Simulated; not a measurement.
# AgSbLi2, LDA: a self-consistent calculation at fixed positions

Program: an electronic-structure code (development build), plane waves with its own PAW datasets. The cell is a known structure type with other elements put in, at an estimated volume. It was generated, and needn't be a real material.

## Input

Lengths are in Å, energies in eV and positions fractional. Keys for the starting density, mixing and convergence are left out.

```yaml
crystal:
  lattice:
    - [0.0, 3.311369, 3.311369]
    - [3.311369, 0.0, 3.311369]
    - [3.311369, 3.311369, 0.0]
  atoms:
    - { symbol: Ag, position: [0.75, 0.75, 0.75] }
    - { symbol: Sb, position: [0.0, 0.0, 0.0] }
    - { symbol: Li, position: [0.5, 0.5, 0.5] }
    - { symbol: Li, position: [0.25, 0.25, 0.25] }
kpoints:
  mp_grid: { grid: [5, 5, 5], shift: [0.0, 0.0, 0.0] }
magnetization:
  spin_polarized: false
scf:
  occupations: { method: fermi_dirac }
  lower_state_search: "off"
hamiltonian:
  pseudopotentials: { kind: paw }
  xc: lda
basis:
  ecutwfc: 420
```

## Result

- Free energy: -14199.1496 eV per cell, -3549.7874 eV per atom (its zero depends on the PAW datasets)
- Energy extrapolated to zero smearing: -14199.1453 eV per cell
- Valence electrons: 40
- k-points at the start of the run: 10
- Spin: not polarised

Electrons near each atom are the smooth valence density's integral over a sphere (radii in Å: Ag 1.40, Sb 1.40, Li 1.40). The spheres may overlap, only waves up to 11 Å⁻¹ are summed, and the values aren't ionic charges.

| Atom | Electrons |
|---|---|
| Ag 1 | 18.10 |
| Sb 2 | 13.21 |
| Li 3 | 2.57 |
| Li 4 | 2.66 |

Long-wave Fourier components of the smooth valence density, as its integral over the cell times exp(-iG·r), in electrons:

| h k l | d, Å | Re | Im |
|---|---|---|---|
| 1 1 1 | 3.824 | 8.56 | -12.5 |
| 0 1 0 | 3.824 | 8.56 | 12.5 |
| 1 0 0 | 3.824 | 8.56 | 12.5 |
| 0 0 1 | 3.824 | 8.56 | 12.5 |
| 0 1 1 | 3.311 | -3.87 | 0.00 |
| 1 0 1 | 3.311 | -3.87 | 0.00 |
| 1 1 0 | 3.311 | -3.87 | 0.00 |
| 1 1 2 | 2.341 | 20.2 | 0.00 |
| 1 2 1 | 2.341 | 20.2 | 0.00 |
| 1 -1 0 | 2.341 | 20.2 | 0.00 |
| 2 1 1 | 2.341 | 20.2 | 0.00 |
| 0 1 -1 | 2.341 | 20.2 | 0.00 |
| 1 0 -1 | 2.341 | 20.2 | 0.00 |
| 1 2 2 | 1.997 | 4.31 | 6.80 |

This state isn't known to be the ground state.
